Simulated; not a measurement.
# Os2Hf4, a composed functional: a self-consistent calculation at fixed positions

Program: an electronic-structure code (development build), plane waves with its own PAW datasets. The cell is a known structure type with other elements put in, at an estimated volume. It was generated, and needn't be a real material.

## Input

Lengths are in Å, energies in eV and positions fractional. Keys for the starting density, mixing and convergence are left out.

```yaml
crystal:
  lattice:
    - [-3.27349007, 3.27349007, 2.68421052]
    - [3.27349007, -3.27349007, 2.68421052]
    - [3.27349007, 3.27349007, -2.68421052]
  atoms:
    - { symbol: Os, position: [0.25, 0.25, 0.0] }
    - { symbol: Os, position: [0.75, 0.75, 0.0] }
    - { symbol: Hf, position: [0.663, 0.163, 0.826] }
    - { symbol: Hf, position: [0.163, 0.337, 0.5] }
    - { symbol: Hf, position: [0.337, 0.837, 0.174] }
    - { symbol: Hf, position: [0.837, 0.663, 0.5] }
kpoints:
  mp_grid: { grid: [4, 4, 4], shift: [0.0, 0.0, 0.0] }
magnetization:
  spin_polarized: false
scf:
  occupations: { method: fermi_dirac }
  lower_state_search: "off"
hamiltonian:
  pseudopotentials: { kind: paw }
  xc: { exchange: rpw86, correlation: pbe }
basis:
  ecutwfc: 420
```

## Result

- Free energy: -86092.6179 eV per cell, -14348.7696 eV per atom (its zero depends on the PAW datasets)
- Energy extrapolated to zero smearing: -86092.4985 eV per cell
- Valence electrons: 136
- k-points at the start of the run: 13
- Spin: not polarised

Electrons near each atom are the smooth valence density's integral over a sphere (radii in Å: Os 1.40, Hf 1.40). The spheres may overlap, only waves up to 11 Å⁻¹ are summed, and the values aren't ionic charges.

| Atom | Electrons |
|---|---|
| Os 1 | 15.14 |
| Os 2 | 15.14 |
| Hf 3 | 24.11 |
| Hf 4 | 24.11 |
| Hf 5 | 24.11 |
| Hf 6 | 24.11 |

Long-wave Fourier components of the smooth valence density, as the integral over the cell of the density times exp(-iG·r), in electrons:

| h k l | d, Å | Re | Im |
|---|---|---|---|
| 0 0 1 | 4.629 | 1.70 | 0.00 |
| 1 -1 0 | 4.629 | 1.70 | 0.00 |
| 1 -1 -1 | 3.273 | -14.0 | 0.00 |
| 1 -1 1 | 3.273 | -14.0 | 0.00 |
| 1 1 -1 | 2.684 | 48.1 | 0.00 |
| 2 -1 0 | 2.571 | 47.1 | 0.00 |
| 2 -1 -1 | 2.571 | -47.1 | 0.00 |
| 0 1 1 | 2.571 | 47.1 | 0.00 |
| 0 1 -2 | 2.571 | -47.1 | 0.00 |
| 1 0 1 | 2.571 | -47.1 | 0.00 |
| 1 0 -2 | 2.571 | 47.1 | 0.00 |
| 1 -2 0 | 2.571 | -47.1 | 0.00 |
| 1 -2 1 | 2.571 | 47.1 | 0.00 |
| 0 2 -1 | 2.322 | -28.3 | 0.00 |

This state isn't known to be the ground state.
